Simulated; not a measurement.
# Cl2B2N2H10, PBE: a self-consistent calculation at fixed positions

Program: an electronic-structure code (development build), plane waves with its own PAW datasets. The cell is strained, with displaced atoms. It was generated, and needn't be a real material.

## Input

Lengths are in Å, energies in eV and positions fractional. Keys for the starting density, mixing and convergence are left out.

```yaml
crystal:
  lattice:
    - [3.368051, 2.952323, -0.008037]
    - [3.368709, -2.953067, 0.001977]
    - [0.007497, 0.014019, -8.317968]
  atoms:
    - { symbol: Cl, position: [0.64288, 0.356433, 0.154004] }
    - { symbol: Cl, position: [0.338484, 0.661, 0.657664] }
    - { symbol: B, position: [0.864156, 0.13772, 0.974059] }
    - { symbol: B, position: [0.151666, 0.839125, 0.475705] }
    - { symbol: "N", position: [0.105591, 0.904999, 0.038471] }
    - { symbol: "N", position: [0.881032, 0.113417, 0.5448] }
    - { symbol: H, position: [0.942078, 0.322961, 0.899632] }
    - { symbol: H, position: [0.046218, 0.650948, 0.428069] }
    - { symbol: H, position: [0.690094, 0.040421, 0.907769] }
    - { symbol: H, position: [0.343156, 0.935232, 0.406025] }
    - { symbol: H, position: [0.207269, 0.803106, 0.94291] }
    - { symbol: H, position: [0.810482, 0.222478, 0.457216] }
    - { symbol: H, position: [0.98021, 0.759939, 0.103225] }
    - { symbol: H, position: [0.979798, 0.246678, 0.615895] }
    - { symbol: H, position: [0.259072, 0.963754, 0.110021] }
    - { symbol: H, position: [0.73944, 0.991204, 0.626968] }
kpoints:
  mp_grid: { grid: [4, 4, 2], shift: [0.0, 0.0, 0.5] }
magnetization:
  spin_polarized: false
scf:
  occupations: { method: fermi_dirac }
  lower_state_search: "off"
hamiltonian:
  pseudopotentials: { kind: paw }
  xc: pbe
basis:
  ecutwfc: 420
```

## Result

- Free energy: -3403.3706 eV per cell, -212.7107 eV per atom (its zero depends on the PAW datasets)
- Energy extrapolated to zero smearing: -3403.3706 eV per cell
- Valence electrons: 40
- k-points at the start of the run: 16
- Spin: not polarised

Electrons near each atom are the smooth valence density's integral over a sphere (radii in Å: Cl 1.28, B 1.15, N 1.02, H 0.66). The spheres may overlap, only waves up to 11 Å⁻¹ are summed, and the values aren't ionic charges.

| Atom | Electrons |
|---|---|
| Cl 1 | 6.27 |
| Cl 2 | 6.34 |
| B 3 | 3.95 |
| B 4 | 3.65 |
| N 5 | 5.70 |
| N 6 | 5.59 |
| H 7 | 0.86 |
| H 8 | 0.89 |
| H 9 | 0.90 |
| H 10 | 0.83 |
| H 11 | 0.99 |
| H 12 | 1.17 |
| H 13 | 0.87 |
| H 14 | 1.02 |
| H 15 | 1.03 |
| H 16 | 0.77 |

Long-wave Fourier components of the smooth valence density, as its integral over the cell times exp(-iG·r), in electrons:

| h k l | d, Å | Re | Im |
|---|---|---|---|
| 0 0 1 | 8.318 | 0.17 | 0.62 |
| 0 1 0 | 4.441 | 5.67 | 0.27 |
| 1 0 0 | 4.440 | 5.62 | 0.10 |
| 0 0 2 | 4.159 | 10.1 | -10.7 |
| 1 0 1 | 3.923 | 2.97 | 2.38 |
| 0 1 -1 | 3.920 | 3.54 | -2.45 |
| 0 1 1 | 3.916 | -2.47 | -1.38 |
| 1 0 -1 | 3.911 | -2.80 | 1.02 |
| 1 1 0 | 3.368 | 19.4 | -0.19 |
| 1 1 1 | 3.124 | 0.14 | 0.00 |
| 1 1 -1 | 3.120 | 0.48 | -0.64 |
| 1 0 2 | 3.041 | 8.75 | 1.81 |
| 0 1 -2 | 3.038 | 8.40 | -1.42 |
| 0 1 2 | 3.034 | 8.28 | 1.33 |

This state isn't known to be the ground state.
